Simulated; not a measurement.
# O3PrCr, PBE: a self-consistent calculation at fixed positions

Program: an electronic-structure code (development build), plane waves with its own PAW datasets. The cell is strained, with displaced atoms. It was generated, and needn't be a real material.

## Input

Lengths are in Å, energies in eV and positions fractional. Keys for the starting density, mixing and convergence are left out.

```yaml
crystal:
  lattice:
    - [3.87801, -0.00404, -0.003688]
    - [-0.00404, 3.950196, 0.019354]
    - [-0.003688, 0.019354, 3.968574]
  atoms:
    - { symbol: O, position: [0.490672, 0.491618, 0.988021] }
    - { symbol: O, position: [0.999072, 0.497276, 0.485802] }
    - { symbol: O, position: [0.507375, 0.967434, 0.46671] }
    - { symbol: Pr, position: [0.99702, 0.994372, 0.006407] }
    - { symbol: Cr, position: [0.503859, 0.487626, 0.504474] }
kpoints:
  mp_grid: { grid: [5, 5, 5], shift: [0.5, 0.5, 0.5] }
magnetization:
  spin_polarized: false
scf:
  occupations: { method: fermi_dirac }
  lower_state_search: "off"
hamiltonian:
  pseudopotentials: { kind: paw }
  xc: pbe
basis:
  ecutwfc: 420
```

## Result

- Free energy: -12018.6711 eV per cell, -2403.7342 eV per atom (its zero depends on the PAW datasets)
- Energy extrapolated to zero smearing: -12018.3975 eV per cell
- Valence electrons: 45
- k-points at the start of the run: 63
- Spin: not polarised

Electrons near each atom are the smooth valence density's integral over a sphere (radii in Å: O 0.95, Pr 1.40, Cr 1.40). The spheres may overlap, only waves up to 11 Å⁻¹ are summed, and the values aren't ionic charges.

| Atom | Electrons |
|---|---|
| O 1 | 5.67 |
| O 2 | 5.68 |
| O 3 | 5.68 |
| Pr 4 | 10.28 |
| Cr 5 | 14.37 |

Long-wave Fourier components of the smooth valence density, as the integral over the cell of the density times exp(-iG·r), in electrons:

| h k l | d, Å | Re | Im |
|---|---|---|---|
| 0 0 1 | 3.968 | -8.13 | -1.16 |
| 0 1 0 | 3.950 | -8.32 | 0.11 |
| 1 0 0 | 3.878 | -8.24 | 0.37 |
| 0 1 1 | 2.813 | 10.1 | -1.44 |
| 0 1 -1 | 2.786 | 9.53 | 1.14 |
| 1 0 -1 | 2.776 | 9.44 | -0.31 |
| 1 0 1 | 2.771 | 9.54 | -0.87 |
| 1 -1 0 | 2.770 | 9.63 | 0.16 |
| 1 1 0 | 2.764 | 9.53 | 0.44 |
| 1 -1 -1 | 2.280 | 6.25 | -1.56 |
| 1 1 1 | 2.274 | 6.27 | 2.21 |
| 1 -1 1 | 2.263 | 6.56 | 1.20 |
| 1 1 -1 | 2.263 | 6.52 | -0.58 |
| 0 0 2 | 1.984 | 17.4 | 1.61 |

This state isn't known to be the ground state. Spin polarisation was switched off, and a magnetic state may lie much lower.
